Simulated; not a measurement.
# Tb4Co2RuGe4, PBE: a self-consistent calculation at fixed positions

Program: an electronic-structure code (development build), plane waves with its own PAW datasets. The cell is a known structure type with other elements put in, then strained and with its atoms displaced. It was generated, and needn't be a real material.

## Input

Lengths are in Å, energies in eV and positions fractional. Keys for the starting density, mixing and convergence are left out.

```yaml
crystal:
  lattice:
    - [-0.08782, 4.215215, 0.02935]
    - [7.61262, -2.268976, 0.006051]
    - [2.059438, -0.091153, -6.578535]
  atoms:
    - { symbol: Tb, position: [0.277428, 0.675302, 0.941985] }
    - { symbol: Tb, position: [0.640327, 0.31917, 0.044173] }
    - { symbol: Tb, position: [0.54405, 0.167612, 0.606638] }
    - { symbol: Tb, position: [0.40127, 0.787628, 0.407968] }
    - { symbol: Co, position: [0.245833, 0.447031, 0.393747] }
    - { symbol: Co, position: [0.758656, 0.559121, 0.615494] }
    - { symbol: Ru, position: [0.034985, 0.016447, 0.980556] }
    - { symbol: Ge, position: [0.067819, 0.179253, 0.35365] }
    - { symbol: Ge, position: [0.008573, 0.87627, 0.652363] }
    - { symbol: Ge, position: [0.16287, 0.407302, 0.722648] }
    - { symbol: Ge, position: [0.758515, 0.574629, 0.257508] }
kpoints:
  mp_grid: { grid: [5, 3, 3], shift: [0.5, 0.5, 0.5] }
magnetization:
  spin_polarized: false
scf:
  occupations: { method: fermi_dirac }
  lower_state_search: "off"
hamiltonian:
  pseudopotentials: { kind: paw }
  xc: pbe
basis:
  ecutwfc: 420
```

## Result

- Free energy: -73069.3622 eV per cell, -6642.6693 eV per atom (its zero depends on the PAW datasets)
- Energy extrapolated to zero smearing: -73067.7898 eV per cell
- Valence electrons: 182
- k-points at the start of the run: 23
- Spin: not polarised

Electrons near each atom are the smooth valence density's integral over a sphere (radii in Å: Tb 1.40, Co 1.39, Ru 1.40, Ge 1.40). The spheres may overlap, only waves up to 11 Å⁻¹ are summed, and the values aren't ionic charges.

| Atom | Electrons |
|---|---|
| Tb 1 | 17.00 |
| Tb 2 | 16.96 |
| Tb 3 | 17.11 |
| Tb 4 | 17.02 |
| Co 5 | 17.40 |
| Co 6 | 16.93 |
| Ru 7 | 14.79 |
| Ge 8 | 13.36 |
| Ge 9 | 13.24 |
| Ge 10 | 13.38 |
| Ge 11 | 13.36 |

Long-wave Fourier components of the smooth valence density, as its integral over the cell times exp(-iG·r), in electrons:

| h k l | d, Å | Re | Im |
|---|---|---|---|
| 0 1 0 | 7.226 | -25.7 | -3.32 |
| 0 0 1 | 6.584 | -23.4 | 5.23 |
| 0 1 1 | 5.793 | 4.86 | 5.46 |
| 0 1 -1 | 4.278 | 9.60 | -8.02 |
| 1 -1 0 | 4.083 | 3.66 | -6.53 |
| 1 0 0 | 4.005 | 4.35 | -13.6 |
| 0 2 1 | 3.656 | -7.48 | 5.78 |
| 1 -1 -1 | 3.632 | -17.5 | -1.36 |
| 0 2 0 | 3.613 | 1.02 | -5.54 |
| 1 0 1 | 3.531 | 5.99 | 10.4 |
| 0 1 2 | 3.398 | 0.60 | -2.05 |
| 1 -1 1 | 3.328 | 8.07 | -11.9 |
| 1 0 -1 | 3.322 | 5.10 | -3.33 |
| 0 0 2 | 3.292 | 16.6 | 1.04 |

This state isn't known to be the ground state.
